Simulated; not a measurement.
# Nd6Se4Rb2, PBEsol: a self-consistent calculation at fixed positions

Program: an electronic-structure code (development build), plane waves with its own PAW datasets. The cell is a known structure type with other elements put in, at an estimated volume. It was generated, and needn't be a real material.

## Input

Lengths are in Å, energies in eV and positions fractional. Keys for the starting density, mixing and convergence are left out.

```yaml
crystal:
  lattice:
    - [0.0, 4.703663, 0.0]
    - [8.887544, -2.351832, 0.0]
    - [3.831613, 0.0, -8.638379]
  atoms:
    - { symbol: Nd, position: [0.0568, 0.1136, 0.601] }
    - { symbol: Nd, position: [0.9432, 0.8864, 0.399] }
    - { symbol: Se, position: [0.5192, 0.0384, 0.7801] }
    - { symbol: Se, position: [0.4808, 0.9616, 0.2199] }
    - { symbol: Nd, position: [0.5922, 0.1844, 0.3559] }
    - { symbol: Nd, position: [0.4078, 0.8156, 0.6441] }
    - { symbol: Nd, position: [0.6891, 0.3782, 0.5587] }
    - { symbol: Nd, position: [0.3109, 0.6218, 0.4413] }
    - { symbol: Se, position: [0.1993, 0.3986, 0.3029] }
    - { symbol: Se, position: [0.8007, 0.6014, 0.6971] }
    - { symbol: Rb, position: [0.1358, 0.2716, 0.9531] }
    - { symbol: Rb, position: [0.8642, 0.7284, 0.0469] }
kpoints:
  mp_grid: { grid: [4, 3, 2], shift: [0.0, 0.5, 0.0] }
magnetization:
  spin_polarized: false
scf:
  occupations: { method: methfessel_paxton, width: 0.0665 }
  lower_state_search: "off"
hamiltonian:
  pseudopotentials: { kind: paw }
  xc: pbesol
basis:
  ecutwfc: 420
```

## Result

- Free energy: -71545.0537 eV per cell, -5962.0878 eV per atom (its zero depends on the PAW datasets)
- Energy extrapolated to zero smearing: -71545.0483 eV per cell
- Valence electrons: 166
- k-points at the start of the run: 14
- Spin: not polarised

Electrons near each atom are the smooth valence density's integral over a sphere (radii in Å: Nd 1.40, Se 1.40, Rb 1.40). The spheres may overlap, only waves up to 11 Å⁻¹ are summed, and the values aren't ionic charges.

| Atom | Electrons |
|---|---|
| Nd 1 | 11.83 |
| Nd 2 | 11.83 |
| Se 3 | 15.17 |
| Se 4 | 15.17 |
| Nd 5 | 11.80 |
| Nd 6 | 11.80 |
| Nd 7 | 11.82 |
| Nd 8 | 11.82 |
| Se 9 | 15.12 |
| Se 10 | 15.12 |
| Rb 11 | 7.45 |
| Rb 12 | 7.45 |

Long-wave Fourier components of the smooth valence density, as its integral over the cell times exp(-iG·r), in electrons:

| h k l | d, Å | Re | Im |
|---|---|---|---|
| 0 0 1 | 8.638 | -48.5 | 0.00 |
| 0 1 0 | 8.124 | 13.8 | 0.00 |
| 0 1 1 | 7.670 | -0.51 | 0.00 |
| 0 1 -1 | 4.993 | 13.6 | 0.00 |
| 0 1 2 | 4.681 | -1.44 | 0.00 |
| 1 0 0 | 4.518 | -15.4 | 0.00 |
| 1 -1 0 | 4.518 | -15.4 | 0.00 |
| 0 2 1 | 4.433 | 24.3 | 0.00 |
| 0 0 2 | 4.319 | -19.8 | 0.00 |
| 1 0 1 | 4.203 | -16.5 | 0.00 |
| 1 -1 -1 | 4.203 | -16.5 | 0.00 |
| 0 2 0 | 4.062 | 10.6 | 0.00 |
| 0 2 2 | 3.835 | -35.4 | 0.00 |
| 1 0 -1 | 3.830 | 19.2 | 0.00 |

This state isn't known to be the ground state.
